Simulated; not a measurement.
# Os2Se6, a composed functional: a self-consistent calculation at fixed positions

Program: an electronic-structure code (development build), plane waves with its own PAW datasets. The cell is a known structure type with other elements put in, at an estimated volume. It was generated, and needn't be a real material.

## Input

Lengths are in Å, energies in eV and positions fractional. Keys for the starting density, mixing and convergence are left out.

```yaml
crystal:
  lattice:
    - [6.4414486, 0.0, 0.0]
    - [-3.2207248, 5.5784614, 0.0]
    - [-3.2207248, 1.8594868, 5.74231983]
  atoms:
    - { symbol: Os, position: [0.0, 0.0, 0.0] }
    - { symbol: Os, position: [0.5, 0.5, 0.5] }
    - { symbol: Se, position: [0.1305, 0.25, 0.25] }
    - { symbol: Se, position: [0.75, 0.6305, 0.25] }
    - { symbol: Se, position: [0.3695, 0.8695, 0.25] }
    - { symbol: Se, position: [0.8695, 0.75, 0.75] }
    - { symbol: Se, position: [0.25, 0.3695, 0.75] }
    - { symbol: Se, position: [0.6305, 0.1305, 0.75] }
kpoints:
  mp_grid: { grid: [4, 4, 3], shift: [0.0, 0.0, 0.5] }
magnetization:
  spin_polarized: false
scf:
  occupations: { method: cold, width: 0.062 }
  lower_state_search: "off"
hamiltonian:
  pseudopotentials: { kind: paw }
  xc: { exchange: slater, correlation: lda }
basis:
  ecutwfc: 420
```

## Result

- Free energy: -54533.4219 eV per cell, -6816.6777 eV per atom (its zero depends on the PAW datasets)
- Energy extrapolated to zero smearing: -54533.4216 eV per cell
- Valence electrons: 128
- k-points at the start of the run: 17
- Spin: not polarised

Electrons near each atom are the smooth valence density's integral over a sphere (radii in Å: Os 1.40, Se 1.40). The spheres may overlap, only waves up to 11 Å⁻¹ are summed, and the values aren't ionic charges.

| Atom | Electrons |
|---|---|
| Os 1 | 14.93 |
| Os 2 | 14.93 |
| Se 3 | 14.93 |
| Se 4 | 14.93 |
| Se 5 | 14.93 |
| Se 6 | 14.93 |
| Se 7 | 14.93 |
| Se 8 | 14.93 |

Long-wave Fourier components of the smooth valence density, as its integral over the cell times exp(-iG·r), in electrons:

| h k l | d, Å | Re | Im |
|---|---|---|---|
| 0 1 1 | 4.682 | 37.0 | 0.00 |
| 1 0 -1 | 4.682 | 37.0 | 0.00 |
| 1 -1 0 | 4.682 | 37.0 | 0.00 |
| 1 -1 -2 | 3.409 | 9.58 | 0.00 |
| 0 1 -1 | 3.409 | 9.58 | 0.00 |
| 1 0 1 | 3.409 | 9.58 | 0.00 |
| 1 -2 -1 | 3.221 | -12.2 | 0.00 |
| 1 1 0 | 3.221 | -12.2 | 0.00 |
| 2 -1 -1 | 3.221 | -12.2 | 0.00 |
| 0 0 2 | 2.871 | -45.9 | 0.00 |
| 1 1 1 | 2.809 | -48.9 | 0.00 |
| 1 1 -1 | 2.809 | 48.9 | 0.00 |
| 1 -2 0 | 2.809 | -48.8 | 0.00 |
| 1 -2 -2 | 2.809 | 48.8 | 0.00 |

This state isn't known to be the ground state.
